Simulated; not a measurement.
# C3Zr3Ge8, PBE: a self-consistent calculation at fixed positions

Program: an electronic-structure code (development build), plane waves with its own PAW datasets. The cell is a stack of two films. It was generated, and needn't be a real material.

## Input

Lengths are in Å, energies in eV and positions fractional. Keys for the starting density, mixing and convergence are left out.

```yaml
crystal:
  lattice:
    - [3.696418, 0.014188, 0.031548]
    - [-1.860496, -3.250131, 0.038008]
    - [0.198758, -0.391255, 23.812657]
  atoms:
    - { symbol: C, position: [0.773735, 0.552304, 0.024993] }
    - { symbol: C, position: [0.461918, 0.939271, 0.116594] }
    - { symbol: C, position: [0.116143, 0.206767, 0.219713] }
    - { symbol: Zr, position: [0.149721, 0.230762, 0.071707] }
    - { symbol: Zr, position: [0.747069, 0.561949, 0.171215] }
    - { symbol: Zr, position: [0.444877, 0.941008, 0.267595] }
    - { symbol: Ge, position: [0.414816, 0.838539, 0.371216] }
    - { symbol: Ge, position: [0.066973, 0.195554, 0.544018] }
    - { symbol: Ge, position: [0.725005, 0.50441, 0.707036] }
    - { symbol: Ge, position: [0.415258, 0.826859, 0.869602] }
    - { symbol: Ge, position: [0.076985, 0.148327, 0.413636] }
    - { symbol: Ge, position: [0.733153, 0.507318, 0.579617] }
    - { symbol: Ge, position: [0.421559, 0.86706, 0.754732] }
    - { symbol: Ge, position: [0.072106, 0.191588, 0.918293] }
kpoints:
  mp_grid: { grid: [6, 6, 1], shift: [0.5, 0.5, 0.0] }
magnetization:
  spin_polarized: false
scf:
  occupations: { method: gaussian, width: 0.014 }
  lower_state_search: "off"
hamiltonian:
  pseudopotentials: { kind: paw }
  xc: pbe
basis:
  ecutwfc: 420
```

## Result

- Free energy: -47658.8250 eV per cell, -3404.2018 eV per atom (its zero depends on the PAW datasets)
- Energy extrapolated to zero smearing: -47658.8246 eV per cell
- Valence electrons: 160
- k-points at the start of the run: 18
- Spin: not polarised

Electrons near each atom are the smooth valence density's integral over a sphere (radii in Å: C 1.06, Zr 1.40, Ge 1.40). The spheres may overlap, only waves up to 11 Å⁻¹ are summed, and the values aren't ionic charges.

| Atom | Electrons |
|---|---|
| C 1 | 3.34 |
| C 2 | 3.64 |
| C 3 | 3.71 |
| Zr 4 | 10.12 |
| Zr 5 | 10.08 |
| Zr 6 | 10.13 |
| Ge 7 | 13.35 |
| Ge 8 | 13.20 |
| Ge 9 | 12.99 |
| Ge 10 | 13.00 |
| Ge 11 | 13.03 |
| Ge 12 | 13.19 |
| Ge 13 | 13.01 |
| Ge 14 | 12.90 |

Long-wave Fourier components of the smooth valence density, as its integral over the cell times exp(-iG·r), in electrons:

| h k l | d, Å | Re | Im |
|---|---|---|---|
| 0 0 1 | 23.800 | -6.15 | 2.97 |
| 0 0 2 | 11.900 | -4.27 | 3.60 |
| 0 0 3 | 7.933 | -6.22 | -0.66 |
| 0 0 4 | 5.950 | -14.3 | 0.47 |
| 0 0 5 | 4.760 | -3.64 | 24.2 |
| 0 0 6 | 3.967 | -46.4 | -46.3 |
| 0 0 7 | 3.400 | 20.1 | 0.75 |
| 0 1 0 | 3.242 | 11.3 | -3.58 |
| 0 1 1 | 3.226 | -2.43 | -7.65 |
| 1 -1 0 | 3.222 | 1.49 | 8.66 |
| 1 0 0 | 3.200 | -4.38 | -9.09 |
| 0 1 -1 | 3.198 | 7.97 | 15.6 |
| 1 -1 -1 | 3.194 | -8.84 | 9.81 |
| 1 -1 1 | 3.192 | 0.94 | 0.45 |

This state isn't known to be the ground state.
